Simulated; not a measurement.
# Se4Mo2, PBE: a self-consistent calculation at fixed positions

Program: an electronic-structure code (development build), plane waves with its own PAW datasets. The cell matches entry 2310945 of the Crystallography Open Database, at 1.024 times its volume per atom.

## Input

Lengths are in Å, energies in eV and positions fractional. Keys for the starting density, mixing and convergence are left out.

```yaml
crystal:
  lattice:
    - [1.656959, 2.869935, 0.0]
    - [-1.656959, 2.869935, 0.0]
    - [0.0, 0.0, 13.001684]
  atoms:
    - { symbol: Se, position: [0.3333, 0.3334, 0.625] }
    - { symbol: Se, position: [0.6666, 0.6667, 0.125] }
    - { symbol: Se, position: [0.3333, 0.3334, 0.875] }
    - { symbol: Se, position: [0.6667, 0.6667, 0.375] }
    - { symbol: Mo, position: [0.3333, 0.3334, 0.25], spin: 2, spin_axis: [-0.46441, -0.87908, 0.10743] }
    - { symbol: Mo, position: [0.6666, 0.6667, 0.75], spin: 2, spin_axis: [-0.31364, -0.09066, 0.9452] }
kpoints:
  mp_grid: { grid: [6, 6, 2], shift: [0.0, 0.0, 0.0] }
magnetization:
  noncollinear: true
  spin_orbit: false
scf:
  occupations: { method: fermi_dirac }
hamiltonian:
  pseudopotentials: { kind: paw }
  xc: pbe
basis:
  ecutwfc: 420
```

## Result

- Free energy: -31792.3325 eV per cell, -5298.7221 eV per atom (its zero depends on the PAW datasets)
- Energy extrapolated to zero smearing: -31792.3316 eV per cell
- Valence electrons: 92
- k-points at the start of the run: 40
- Spin: spinor wavefunctions, with every site's spin moment under 0.01 μB

Electrons near each atom are the smooth valence density's integral over a sphere (radii in Å: Se 1.40, Mo 1.40). The spheres may overlap, only waves up to 11 Å⁻¹ are summed, and the values aren't ionic charges.

| Atom | Electrons |
|---|---|
| Se 1 | 15.21 |
| Se 2 | 15.21 |
| Se 3 | 15.21 |
| Se 4 | 15.21 |
| Mo 5 | 12.87 |
| Mo 6 | 12.87 |

Long-wave Fourier components of the smooth valence density, as its integral over the cell times exp(-iG·r), in electrons:

| h k l | d, Å | Re | Im |
|---|---|---|---|
| 0 0 2 | 6.501 | -24.2 | 0.00 |
| 0 0 4 | 3.250 | -28.9 | 0.00 |
| 0 1 0 | 2.870 | -28.5 | 0.01 |
| 1 0 0 | 2.870 | -28.5 | -0.01 |
| 1 1 0 | 2.870 | -28.5 | 0.00 |
| 0 1 1 | 2.803 | 13.1 | 0.00 |
| 0 1 -1 | 2.803 | -13.1 | 0.00 |
| 1 0 1 | 2.803 | 13.1 | 0.00 |
| 1 0 -1 | 2.803 | -13.1 | 0.00 |
| 1 1 1 | 2.803 | -13.1 | 0.00 |
| 1 1 -1 | 2.803 | 13.1 | -0.01 |
| 0 1 2 | 2.626 | 6.55 | 0.00 |
| 0 1 -2 | 2.626 | 6.55 | 0.00 |
| 1 0 2 | 2.626 | 6.55 | 0.01 |

This state isn't known to be the ground state.
